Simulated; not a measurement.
# V2Ni4, a composed functional: a self-consistent calculation at fixed positions

Program: an electronic-structure code (development build), plane waves with its own PAW datasets. The cell is disordered. It was generated, and needn't be a real material.

## Input

Lengths are in Å, energies in eV and positions fractional. Keys for the starting density, mixing and convergence are left out.

```yaml
crystal:
  lattice:
    - [4.393971, -0.434504, 0.501952]
    - [-0.135318, 4.089084, -0.374251]
    - [-0.405866, -0.328403, 3.970107]
  atoms:
    - { symbol: V, position: [0.622786, 0.909957, 0.012603] }
    - { symbol: V, position: [0.132435, 0.026271, 0.310419] }
    - { symbol: Ni, position: [0.893015, 0.453225, 0.118795] }
    - { symbol: Ni, position: [0.366332, 0.361316, 0.940187] }
    - { symbol: Ni, position: [0.709006, 0.248783, 0.561807] }
    - { symbol: Ni, position: [0.137395, 0.730092, 0.754722] }
kpoints:
  mp_grid: { grid: [4, 5, 5], shift: [0.5, 0.0, 0.5] }
magnetization:
  spin_polarized: false
scf:
  occupations: { method: fermi_dirac, width: 0.0139 }
  lower_state_search: "off"
hamiltonian:
  pseudopotentials: { kind: paw }
  xc: { exchange: r2scan, correlation: pbe }
basis:
  ecutwfc: 500
```

## Result

- Free energy: -29209.2668 eV per cell, -4868.2111 eV per atom (its zero depends on the PAW datasets)
- Energy extrapolated to zero smearing: -29209.2646 eV per cell
- Valence electrons: 98
- k-points at the start of the run: 50
- Spin: not polarised

Electrons near each atom are the smooth valence density's integral over a sphere (radii in Å: V 1.40, Ni 1.38). The spheres may overlap, only waves up to 11 Å⁻¹ are summed, and the values aren't ionic charges.

| Atom | Electrons |
|---|---|
| V 1 | 12.64 |
| V 2 | 12.63 |
| Ni 3 | 18.48 |
| Ni 4 | 18.41 |
| Ni 5 | 18.24 |
| Ni 6 | 18.26 |

Long-wave Fourier components of the smooth valence density, as the integral over the cell of the density times exp(-iG·r), in electrons:

| h k l | d, Å | Re | Im |
|---|---|---|---|
| 1 0 0 | 4.400 | 7.51 | 0.91 |
| 0 1 0 | 4.010 | -8.01 | -12.5 |
| 0 0 1 | 3.947 | 17.9 | 6.22 |
| 1 -1 0 | 3.193 | -19.5 | -13.7 |
| 0 1 -1 | 3.083 | -5.82 | 9.74 |
| 1 0 -1 | 2.944 | -14.6 | -0.05 |
| 1 0 1 | 2.932 | 4.54 | -15.4 |
| 1 1 0 | 2.778 | 8.84 | 10.4 |
| 1 -1 1 | 2.658 | 11.8 | -0.16 |
| 0 1 1 | 2.603 | -20.5 | 1.19 |
| 1 1 -1 | 2.410 | 1.24 | -8.85 |
| 1 -1 -1 | 2.338 | 8.21 | 14.1 |
| 2 0 0 | 2.200 | -10.6 | -6.92 |
| 1 1 1 | 2.155 | -47.2 | 16.8 |

This state isn't known to be the ground state. Spin polarisation was switched off, and a magnetic state may lie much lower.
